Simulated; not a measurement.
# Fe3RuBi2, r2SCAN: a self-consistent calculation at fixed positions

Program: an electronic-structure code (development build), plane waves with its own PAW datasets. The cell is a crystal's, with a point defect. It was generated, and needn't be a real material.

## Input

Lengths are in Å, energies in eV and positions fractional. Keys for the starting density, mixing and convergence are left out.

```yaml
crystal:
  lattice:
    - [4.361289, 0.047596, 0.009174]
    - [-2.139425, 3.804259, -0.119773]
    - [0.014523, -0.21057, 6.790144]
  atoms:
    - { symbol: Fe, position: [0.333356, 0.686276, 0.651328] }
    - { symbol: Fe, position: [0.676131, 0.326142, 0.351632] }
    - { symbol: Fe, position: [0.983124, 0.97523, 0.510937] }
    - { symbol: Ru, position: [0.01829, 0.022864, 0.998189] }
    - { symbol: Bi, position: [0.331185, 0.671526, 0.242533] }
    - { symbol: Bi, position: [0.659107, 0.33325, 0.764838] }
kpoints:
  mp_grid: { grid: [5, 5, 3], shift: [0.0, 0.5, 0.0] }
magnetization:
  spin_polarized: false
scf:
  occupations: { method: gaussian, width: 0.1222 }
  lower_state_search: "off"
hamiltonian:
  pseudopotentials: { kind: paw }
  xc: r2scan
basis:
  ecutwfc: 500
```

## Result

- Free energy: -44162.0261 eV per cell, -7360.3377 eV per atom (its zero depends on the PAW datasets)
- Energy extrapolated to zero smearing: -44161.9654 eV per cell
- Valence electrons: 94
- k-points at the start of the run: 38
- Spin: not polarised

Electrons near each atom are the smooth valence density's integral over a sphere (radii in Å: Fe 1.40, Ru 1.40, Bi 1.40). The spheres may overlap, only waves up to 11 Å⁻¹ are summed, and the values aren't ionic charges.

| Atom | Electrons |
|---|---|
| Fe 1 | 15.61 |
| Fe 2 | 15.59 |
| Fe 3 | 15.37 |
| Ru 4 | 14.80 |
| Bi 5 | 12.95 |
| Bi 6 | 12.95 |

Long-wave Fourier components of the smooth valence density, as its integral over the cell times exp(-iG·r), in electrons:

| h k l | d, Å | Re | Im |
|---|---|---|---|
| 0 0 1 | 6.781 | -16.1 | 1.30 |
| 1 0 0 | 3.824 | 1.98 | 0.08 |
| 0 1 0 | 3.822 | 3.67 | 0.90 |
| 1 -1 0 | 3.752 | -0.70 | -0.88 |
| 0 1 -1 | 3.420 | 6.57 | -5.30 |
| 0 0 2 | 3.390 | -2.21 | -0.47 |
| 1 0 -1 | 3.368 | 2.51 | -2.48 |
| 1 -1 1 | 3.332 | 5.83 | 2.19 |
| 1 0 1 | 3.294 | 6.83 | -2.61 |
| 0 1 1 | 3.246 | 1.14 | -2.41 |
| 1 -1 -1 | 3.236 | 7.00 | -0.67 |
| 0 1 -2 | 2.617 | 7.78 | 2.13 |
| 1 0 -2 | 2.570 | 46.8 | 1.75 |
| 1 -1 2 | 2.560 | 45.9 | -1.69 |

This state isn't known to be the ground state.
